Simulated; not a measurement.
# BiRb2NaF6, PBE: a self-consistent calculation at fixed positions

Program: an electronic-structure code (development build), plane waves with its own PAW datasets. The cell is disordered. It was generated, and needn't be a real material.

## Input

Lengths are in Å, energies in eV and positions fractional. Keys for the starting density, mixing and convergence are left out.

```yaml
crystal:
  lattice:
    - [5.476652, -0.683641, -0.227759]
    - [-0.606014, 6.547442, 0.32974]
    - [1.242664, -1.236077, 5.452724]
  atoms:
    - { symbol: Bi, position: [0.95071, 0.510531, 0.74021] }
    - { symbol: Rb, position: [0.689017, 0.705753, 0.298401] }
    - { symbol: Rb, position: [0.351667, 0.128392, 0.196407] }
    - { symbol: Na, position: [0.961779, 0.05298, 0.760317] }
    - { symbol: F, position: [0.173391, 0.767507, 0.412] }
    - { symbol: F, position: [0.48667, 0.909903, 0.740993] }
    - { symbol: F, position: [0.171958, 0.500973, 0.347486] }
    - { symbol: F, position: [0.532153, 0.38822, 0.598125] }
    - { symbol: F, position: [0.86563, 0.3508, 0.356182] }
    - { symbol: F, position: [0.644518, 0.732301, 0.824027] }
kpoints:
  mp_grid: { grid: [4, 3, 3], shift: [0.5, 0.5, 0.5] }
magnetization:
  spin_polarized: false
scf:
  occupations: { method: fermi_dirac }
  lower_state_search: "off"
hamiltonian:
  pseudopotentials: { kind: paw }
  xc: pbe
basis:
  ecutwfc: 420
```

## Result

- Free energy: -25263.8371 eV per cell, -2526.3837 eV per atom (its zero depends on the PAW datasets)
- Energy extrapolated to zero smearing: -25263.7342 eV per cell
- Valence electrons: 84
- k-points at the start of the run: 18
- Spin: not polarised

Electrons near each atom are the smooth valence density's integral over a sphere (radii in Å: Bi 1.40, Rb 1.40, Na 1.40, F 0.96). The spheres may overlap, only waves up to 11 Å⁻¹ are summed, and the values aren't ionic charges.

| Atom | Electrons |
|---|---|
| Bi 1 | 12.53 |
| Rb 2 | 7.49 |
| Rb 3 | 7.47 |
| Na 4 | 8.19 |
| F 5 | 6.67 |
| F 6 | 6.64 |
| F 7 | 6.69 |
| F 8 | 6.63 |
| F 9 | 6.67 |
| F 10 | 6.63 |

Long-wave Fourier components of the smooth valence density, as its integral over the cell times exp(-iG·r), in electrons:

| h k l | d, Å | Re | Im |
|---|---|---|---|
| 0 1 0 | 6.355 | -11.9 | 7.20 |
| 0 0 1 | 5.546 | -16.5 | 9.12 |
| 1 0 0 | 5.315 | 5.33 | 5.43 |
| 0 1 -1 | 4.528 | 15.8 | -3.41 |
| 1 -1 0 | 4.510 | -7.54 | -1.42 |
| 1 0 1 | 4.209 | -16.1 | 4.80 |
| 1 -1 1 | 4.025 | 4.14 | 5.21 |
| 0 1 1 | 3.899 | 7.03 | 4.98 |
| 1 1 0 | 3.749 | -11.3 | -10.2 |
| 1 0 -1 | 3.549 | 8.38 | 2.39 |
| 0 2 0 | 3.178 | 5.56 | 4.10 |
| 1 1 1 | 3.152 | -3.42 | -4.85 |
| 1 -1 -1 | 3.137 | 12.5 | -0.22 |
| 1 1 -1 | 3.062 | -14.3 | -3.74 |

This state isn't known to be the ground state.
